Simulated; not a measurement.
# Sb2PbTe2S2, a composed functional: a self-consistent calculation at fixed positions

Program: an electronic-structure code (development build), plane waves with its own PAW datasets. The cell is a known structure type with other elements put in, at an estimated volume. It was generated, and needn't be a real material.

## Input

Lengths are in Å, energies in eV and positions fractional. Keys for the starting density, mixing and convergence are left out.

```yaml
crystal:
  lattice:
    - [2.109609, 3.653945, 0.0]
    - [-2.109609, 3.653945, 0.0]
    - [0.0, -2.435963, 13.310442]
  atoms:
    - { symbol: Sb, position: [0.58139, 0.58139, 0.74417] }
    - { symbol: Sb, position: [0.41861, 0.41861, 0.25583] }
    - { symbol: Pb, position: [0.0, 0.0, 0.0] }
    - { symbol: Te, position: [0.87066, 0.87066, 0.61198] }
    - { symbol: Te, position: [0.12934, 0.12934, 0.38802] }
    - { symbol: S, position: [0.29134, 0.29134, 0.87402] }
    - { symbol: S, position: [0.70866, 0.70866, 0.12598] }
kpoints:
  mp_grid: { grid: [3, 3, 1], shift: [0, 0, 0] }
magnetization:
  spin_polarized: false
scf:
  occupations: { method: gaussian, width: 0.0314 }
hamiltonian:
  pseudopotentials: { kind: paw }
  xc:
    exchange: pbe
    correlation: pbe
    exx: { coeff: 0.321, omega: 0.242 }
basis:
  ecutwfc: 420
```

## Result

The hybrid ran on the mesh above. Its free energy and density were then corrected to a 5×5×2 mesh, by adding the change that a PBE run showed between the two meshes.

- Free energy: -40669.1728 eV per cell, -5809.8818 eV per atom (its zero depends on the PAW datasets)
- Valence electrons: 88
- k-points at the start of the run: 4
- Spin: not polarised

Electrons near each atom are the smooth valence density's integral over a sphere (radii in Å: Sb 1.40, Pb 1.40, Te 1.40, S 1.32). The spheres may overlap, only waves up to 11 Å⁻¹ are summed, and the values aren't ionic charges.

| Atom | Electrons |
|---|---|
| Sb 1 | 12.80 |
| Sb 2 | 12.80 |
| Pb 3 | 11.83 |
| Te 4 | 14.02 |
| Te 5 | 14.02 |
| S 6 | 5.23 |
| S 7 | 5.23 |

Long-wave Fourier components of the smooth valence density, as its integral over the cell times exp(-iG·r), in electrons:

| h k l | d, Å | Re | Im |
|---|---|---|---|
| 0 0 1 | 13.310 | -3.13 | 0.00 |
| 0 0 2 | 6.655 | -9.64 | 0.00 |
| 0 0 3 | 4.437 | 19.1 | 0.00 |
| 0 1 0 | 3.639 | 4.39 | 0.00 |
| 1 1 -1 | 3.639 | 4.39 | 0.00 |
| 1 0 0 | 3.639 | 4.39 | 0.00 |
| 0 1 -1 | 3.594 | 12.1 | 0.00 |
| 1 1 0 | 3.594 | 12.1 | 0.00 |
| 1 0 -1 | 3.594 | 12.1 | 0.00 |
| 0 1 1 | 3.431 | -17.9 | 0.00 |
| 1 1 -2 | 3.431 | -17.9 | 0.00 |
| 1 0 1 | 3.431 | -17.9 | 0.00 |
| 0 0 4 | 3.328 | 1.45 | 0.00 |
| 1 1 1 | 3.323 | 5.70 | 0.00 |

This state isn't known to be the ground state.
